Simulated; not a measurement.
# YBr6LiCs2, PBE: a self-consistent calculation at fixed positions

Program: an electronic-structure code (development build), plane waves with its own PAW datasets. The cell is a known structure type with other elements put in, then strained and with its atoms displaced. It was generated, and needn't be a real material.

## Input

Lengths are in Å, energies in eV and positions fractional. Keys for the starting density, mixing and convergence are left out.

```yaml
crystal:
  lattice:
    - [0.138332, 5.251547, 5.290608]
    - [5.3881, 0.017132, 5.411808]
    - [5.317761, 5.302408, 0.087471]
  atoms:
    - { symbol: "Y", position: [0.993012, 0.020204, 0.003518] }
    - { symbol: Br, position: [0.755543, 0.244565, 0.252211] }
    - { symbol: Br, position: [0.291953, 0.747259, 0.232269] }
    - { symbol: Br, position: [0.272656, 0.752465, 0.750252] }
    - { symbol: Br, position: [0.769803, 0.230223, 0.750503] }
    - { symbol: Br, position: [0.238132, 0.232504, 0.771186] }
    - { symbol: Br, position: [0.752974, 0.751844, 0.239689] }
    - { symbol: Li, position: [0.506617, 0.506582, 0.495771] }
    - { symbol: Cs, position: [0.246317, 0.263665, 0.280095] }
    - { symbol: Cs, position: [0.746936, 0.777099, 0.74076] }
kpoints:
  mp_grid: { grid: [3, 3, 3], shift: [0.5, 0.5, 0.0] }
magnetization:
  spin_polarized: false
scf:
  occupations: { method: gaussian, width: 0.0203 }
  lower_state_search: "off"
hamiltonian:
  pseudopotentials: { kind: paw }
  xc: pbe
basis:
  ecutwfc: 420
```

## Result

- Free energy: -32110.6820 eV per cell, -3211.0682 eV per atom (its zero depends on the PAW datasets)
- Energy extrapolated to zero smearing: -32110.6820 eV per cell
- Valence electrons: 74
- k-points at the start of the run: 14
- Spin: not polarised

Electrons near each atom are the smooth valence density's integral over a sphere (radii in Å: Y 1.40, Br 1.40, Li 1.40, Cs 1.40). The spheres may overlap, only waves up to 11 Å⁻¹ are summed, and the values aren't ionic charges.

| Atom | Electrons |
|---|---|
| Y 1 | 9.20 |
| Br 2 | 6.23 |
| Br 3 | 6.17 |
| Br 4 | 6.16 |
| Br 5 | 6.22 |
| Br 6 | 6.26 |
| Br 7 | 6.17 |
| Li 8 | 2.64 |
| Cs 9 | 6.70 |
| Cs 10 | 6.70 |

Long-wave Fourier components of the smooth valence density, as the integral over the cell of the density times exp(-iG·r), in electrons:

| h k l | d, Å | Re | Im |
|---|---|---|---|
| 1 1 1 | 6.197 | 7.53 | -0.92 |
| 0 1 0 | 6.170 | 8.42 | -0.86 |
| 0 0 1 | 6.062 | 6.37 | -0.17 |
| 1 0 0 | 5.985 | 5.41 | 0.64 |
| 1 1 0 | 5.304 | 9.05 | -2.59 |
| 0 1 1 | 5.280 | 9.18 | 2.54 |
| 1 0 1 | 5.268 | 9.22 | 1.10 |
| 1 2 1 | 3.818 | 8.66 | -4.51 |
| 1 1 2 | 3.754 | 8.61 | -1.92 |
| 0 1 -1 | 3.751 | 9.06 | -2.08 |
| 2 1 1 | 3.725 | 9.03 | -1.76 |
| 1 -1 0 | 3.705 | 9.09 | 5.12 |
| 1 0 -1 | 3.671 | 8.61 | -0.77 |
| 1 2 0 | 3.232 | 3.82 | -1.10 |

This state isn't known to be the ground state.
